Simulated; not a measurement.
# Hg2F2Se2, a composed functional: a self-consistent calculation at fixed positions

Program: an electronic-structure code (development build), plane waves with its own PAW datasets. The cell is a known structure type with other elements put in, then strained and with its atoms displaced. It was generated, and needn't be a real material.

## Input

Lengths are in Å, energies in eV and positions fractional. Keys for the starting density, mixing and convergence are left out.

```yaml
crystal:
  lattice:
    - [5.902144, -0.030941, 0.030961]
    - [-0.021207, 4.043122, -0.0365]
    - [-0.148425, -0.073514, 8.0906]
  atoms:
    - { symbol: Hg, position: [0.058416, 0.243822, 0.202456] }
    - { symbol: Hg, position: [0.952855, 0.74933, 0.79711] }
    - { symbol: F, position: [0.738194, 0.256311, 0.026037] }
    - { symbol: F, position: [0.266418, 0.751087, 0.967343] }
    - { symbol: Se, position: [0.349966, 0.259179, 0.363683] }
    - { symbol: Se, position: [0.652915, 0.751592, 0.635887] }
kpoints:
  mp_grid: { grid: [2, 3, 2], shift: [0, 0, 0] }
magnetization:
  spin_polarized: false
scf:
  occupations: { method: fermi_dirac }
hamiltonian:
  pseudopotentials: { kind: paw }
  xc: { exchange: pbe, correlation: pbe, exx: { coeff: 0.284 } }
basis:
  ecutwfc: 420
```

## Result

The hybrid ran on the mesh above. Its free energy and density were then corrected to a 3×5×3 mesh, by adding the change that a PBE run showed between the two meshes.

- Free energy: -40179.0297 eV per cell, -6696.5050 eV per atom (its zero depends on the PAW datasets)
- Valence electrons: 86
- k-points at the start of the run: 8
- Spin: not polarised

Electrons near each atom are the smooth valence density's integral over a sphere (radii in Å: Hg 1.40, F 0.96, Se 1.40). The spheres may overlap, only waves up to 11 Å⁻¹ are summed, and the values aren't ionic charges.

| Atom | Electrons |
|---|---|
| Hg 1 | 18.65 |
| Hg 2 | 18.61 |
| F 3 | 6.61 |
| F 4 | 6.62 |
| Se 5 | 15.06 |
| Se 6 | 14.97 |

Long-wave Fourier components of the smooth valence density, as its integral over the cell times exp(-iG·r), in electrons:

| h k l | d, Å | Re | Im |
|---|---|---|---|
| 0 0 1 | 8.090 | 4.72 | 0.27 |
| 1 0 0 | 5.902 | 14.8 | -0.98 |
| 1 0 -1 | 4.798 | 42.1 | -0.85 |
| 1 0 1 | 4.738 | -6.52 | 0.12 |
| 0 0 2 | 4.045 | -16.8 | 0.41 |
| 0 1 0 | 4.043 | -0.30 | 0.02 |
| 0 1 -1 | 3.643 | 48.0 | -0.20 |
| 0 1 1 | 3.590 | -47.0 | -0.03 |
| 1 0 -2 | 3.357 | -38.1 | 1.10 |
| 1 -1 0 | 3.352 | 16.9 | -0.17 |
| 1 1 0 | 3.318 | -15.3 | 0.48 |
| 1 0 2 | 3.316 | -2.35 | 0.81 |
| 1 -1 1 | 3.105 | -7.03 | -2.31 |
| 1 1 -1 | 3.095 | 33.4 | -1.04 |

This state isn't known to be the ground state.
